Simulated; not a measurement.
# B2, r2SCAN: a self-consistent calculation at fixed positions

Program: an electronic-structure code (development build), plane waves with its own PAW datasets. The system is an isolated atom, molecule or cluster in a periodic box.

## Input

Lengths are in Å, energies in eV and positions fractional. Keys for the starting density, mixing and convergence are left out.

```yaml
crystal:
  lattice:
    - [8.410908, 0.0, 0.0]
    - [0.0, 7.251261, 0.0]
    - [0.0, 0.0, 9.160073]
  atoms:
    - { symbol: B, position: [0.56610364, 0.509538579, 0.410381737], spin: 2.0 }
    - { symbol: B, position: [0.43389636, 0.490461421, 0.589618263] }
kpoints:
  mp_grid: { grid: [1, 1, 1], shift: [0.0, 0.0, 0.0] }
magnetization:
  spin_polarized: true
scf:
  occupations: { method: fermi_dirac, width: 0.0121 }
hamiltonian:
  pseudopotentials: { kind: paw }
  xc: r2scan
basis:
  ecutwfc: 500
```

## Result

- Free energy: -303.2560 eV per cell, -151.6280 eV per atom (its zero depends on the PAW datasets)
- Energy extrapolated to zero smearing: -303.2560 eV per cell
- Valence electrons: 6
- k-points at the start of the run: 1
- Spin: collinear
- Total spin moment of the cell: about 2.0 μB

Electrons near each atom are the smooth valence density's integral over a sphere (radii in Å: B 1.15). The spheres may overlap, only waves up to 11 Å⁻¹ are summed, and the values aren't ionic charges. The spin moments are the program's own, from other spheres that don't overlap.

| Atom | Electrons | Spin moment, μB |
|---|---|---|
| B 1 | 2.05 | 0.42 |
| B 2 | 2.05 | 0.42 |

Long-wave Fourier components of the smooth valence density, as its integral over the cell times exp(-iG·r), in electrons:

| h k l | d, Å | Re | Im |
|---|---|---|---|
| 0 0 1 | 9.160 | -4.47 | 0.00 |
| 1 0 0 | 8.411 | -4.78 | 0.00 |
| 0 1 0 | 7.251 | -5.16 | 0.00 |
| 1 0 1 | 6.195 | 4.68 | 0.00 |
| 1 0 -1 | 6.195 | 2.49 | 0.00 |
| 0 1 1 | 5.686 | 3.97 | 0.00 |
| 0 1 -1 | 5.686 | 3.76 | 0.00 |
| 1 1 0 | 5.492 | 3.93 | 0.00 |
| 1 -1 0 | 5.492 | 4.35 | 0.00 |
| 1 1 1 | 4.710 | -3.97 | 0.00 |
| 1 1 -1 | 4.710 | -1.95 | 0.00 |
| 1 -1 1 | 4.710 | -4.16 | 0.00 |
| 1 -1 -1 | 4.710 | -2.41 | 0.00 |
| 0 0 2 | 4.580 | 1.54 | 0.00 |

This state isn't known to be the ground state.
